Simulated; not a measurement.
# Ga2Ni4Hf2, r2SCAN: a self-consistent calculation at fixed positions

Program: an electronic-structure code (development build), plane waves with its own PAW datasets. The cell is strained, with displaced atoms. It was generated, and needn't be a real material.

## Input

Lengths are in Å, energies in eV and positions fractional. Keys for the starting density, mixing and convergence are left out.

```yaml
crystal:
  lattice:
    - [-3.157003, -0.035075, 3.215424]
    - [3.054275, 0.121277, 3.112697]
    - [0.156352, 6.109242, 0.086202]
  atoms:
    - { symbol: Ga, position: [0.038803, 0.99322, 0.995111] }
    - { symbol: Ga, position: [0.511467, 0.427527, 0.541813] }
    - { symbol: Ni, position: [0.992616, 0.565027, 0.235243] }
    - { symbol: Ni, position: [0.465909, 0.031339, 0.758919] }
    - { symbol: Ni, position: [0.060896, 0.533306, 0.740408] }
    - { symbol: Ni, position: [0.468821, 0.071452, 0.241098] }
    - { symbol: Hf, position: [0.970291, 0.959414, 0.492994] }
    - { symbol: Hf, position: [0.509255, 0.536915, 0.996579] }
kpoints:
  mp_grid: { grid: [4, 4, 3], shift: [0.0, 0.5, 0.5] }
magnetization:
  spin_polarized: false
scf:
  occupations: { method: fermi_dirac, width: 0.0741 }
  lower_state_search: "off"
hamiltonian:
  pseudopotentials: { kind: paw }
  xc: r2scan
basis:
  ecutwfc: 500
```

## Result

- Free energy: -62430.0386 eV per cell, -7803.7548 eV per atom (its zero depends on the PAW datasets)
- Energy extrapolated to zero smearing: -62429.9963 eV per cell
- Valence electrons: 150
- k-points at the start of the run: 24
- Spin: not polarised

Electrons near each atom are the smooth valence density's integral over a sphere (radii in Å: Ga 1.40, Ni 1.38, Hf 1.40). The spheres may overlap, only waves up to 11 Å⁻¹ are summed, and the values aren't ionic charges.

| Atom | Electrons |
|---|---|
| Ga 1 | 12.25 |
| Ga 2 | 12.37 |
| Ni 3 | 17.80 |
| Ni 4 | 17.98 |
| Ni 5 | 17.87 |
| Ni 6 | 17.77 |
| Hf 7 | 24.05 |
| Hf 8 | 24.08 |

Long-wave Fourier components of the smooth valence density, as the integral over the cell of the density times exp(-iG·r), in electrons:

| h k l | d, Å | Re | Im |
|---|---|---|---|
| 0 0 1 | 6.101 | 2.83 | 2.92 |
| 1 0 0 | 4.505 | -1.15 | -8.27 |
| 0 1 0 | 4.355 | 0.74 | 5.52 |
| 1 0 -1 | 3.653 | -26.8 | -1.00 |
| 0 1 1 | 3.643 | -17.3 | 1.06 |
| 1 0 1 | 3.596 | -13.5 | -10.0 |
| 0 1 -1 | 3.454 | -17.7 | 6.92 |
| 1 1 0 | 3.162 | -0.94 | 20.4 |
| 1 -1 0 | 3.101 | 2.12 | -23.2 |
| 0 0 2 | 3.051 | -2.51 | -5.99 |
| 1 1 1 | 2.841 | 0.17 | -13.7 |
| 1 -1 -1 | 2.824 | 9.02 | 5.32 |
| 1 1 -1 | 2.775 | -0.72 | -19.4 |
| 1 -1 1 | 2.709 | -10.1 | 3.36 |

This state isn't known to be the ground state. Spin polarisation was switched off, and a magnetic state may lie much lower.
